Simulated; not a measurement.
# C8La4B7, r2SCAN: a self-consistent calculation at fixed positions

Program: an electronic-structure code (development build), plane waves with its own PAW datasets. The cell is a crystal's, with a point defect. It was generated, and needn't be a real material.

## Input

Lengths are in Å, energies in eV and positions fractional. Keys for the starting density, mixing and convergence are left out.

```yaml
crystal:
  lattice:
    - [7.5583, 0.020064, 0.038857]
    - [0.010032, 3.749394, 0.019854]
    - [3.819431, 0.051195, 8.005691]
  atoms:
    - { symbol: C, position: [0.460829, 0.490584, 0.24738] }
    - { symbol: C, position: [0.969264, 0.507063, 0.250054] }
    - { symbol: C, position: [0.376435, 0.82892, 0.746352] }
    - { symbol: C, position: [0.872005, 0.829551, 0.750063] }
    - { symbol: C, position: [0.286102, 0.490372, 0.245705] }
    - { symbol: C, position: [0.792013, 0.490247, 0.251933] }
    - { symbol: C, position: [0.374625, 0.177056, 0.748302] }
    - { symbol: C, position: [0.868163, 0.175891, 0.744701] }
    - { symbol: La, position: [0.001355, 0.991189, 0.998581] }
    - { symbol: La, position: [0.495915, 0.012499, 0.999916] }
    - { symbol: La, position: [0.246596, 0.002016, 0.504848] }
    - { symbol: La, position: [0.754118, 0.004347, 0.498828] }
    - { symbol: B, position: [0.12764, 0.230737, 0.2509] }
    - { symbol: B, position: [0.620202, 0.240283, 0.245061] }
    - { symbol: B, position: [0.248683, 0.495409, 0.748863] }
    - { symbol: B, position: [0.123967, 0.759503, 0.2472] }
    - { symbol: B, position: [0.632982, 0.74208, 0.24489] }
    - { symbol: B, position: [0.012636, 0.513781, 0.748474] }
    - { symbol: B, position: [0.511584, 0.505597, 0.750415] }
kpoints:
  mp_grid: { grid: [3, 5, 3], shift: [0.0, 0.5, 0.5] }
magnetization:
  spin_polarized: false
scf:
  occupations: { method: gaussian, width: 0.1277 }
  lower_state_search: "off"
hamiltonian:
  pseudopotentials: { kind: paw }
  xc: r2scan
basis:
  ecutwfc: 500
```

## Result

- Free energy: -28170.8605 eV per cell, -1482.6769 eV per atom (its zero depends on the PAW datasets)
- Energy extrapolated to zero smearing: -28170.8383 eV per cell
- Valence electrons: 97
- k-points at the start of the run: 23
- Spin: not polarised

Electrons near each atom are the smooth valence density's integral over a sphere (radii in Å: C 1.06, La 1.40, B 1.15). The spheres may overlap, only waves up to 11 Å⁻¹ are summed, and the values aren't ionic charges.

| Atom | Electrons |
|---|---|
| C 1 | 4.70 |
| C 2 | 4.73 |
| C 3 | 4.70 |
| C 4 | 4.42 |
| C 5 | 4.71 |
| C 6 | 4.64 |
| C 7 | 4.73 |
| C 8 | 4.34 |
| La 9 | 8.31 |
| La 10 | 8.30 |
| La 11 | 8.32 |
| La 12 | 8.30 |
| B 13 | 3.72 |
| B 14 | 3.61 |
| B 15 | 3.71 |
| B 16 | 3.77 |
| B 17 | 3.58 |
| B 18 | 3.38 |
| B 19 | 3.29 |

Long-wave Fourier components of the smooth valence density, as its integral over the cell times exp(-iG·r), in electrons:

| h k l | d, Å | Re | Im |
|---|---|---|---|
| 0 0 1 | 7.986 | 0.04 | -2.32 |
| 1 0 1 | 6.859 | 1.86 | -0.62 |
| 1 0 0 | 6.805 | 0.47 | -2.88 |
| 1 0 2 | 4.373 | -0.42 | 2.23 |
| 1 0 -1 | 4.332 | -2.39 | -0.01 |
| 0 0 2 | 3.993 | -13.7 | -1.11 |
| 2 0 1 | 3.779 | 9.15 | 1.27 |
| 0 1 0 | 3.749 | 10.8 | -0.65 |
| 2 0 2 | 3.429 | -1.15 | -7.39 |
| 0 1 1 | 3.407 | -0.58 | 10.2 |
| 2 0 0 | 3.402 | 1.30 | 8.13 |
| 0 1 -1 | 3.380 | 0.27 | -9.79 |
| 1 1 1 | 3.303 | -1.48 | 0.79 |
| 1 1 0 | 3.284 | 0.09 | 2.56 |

This state isn't known to be the ground state.
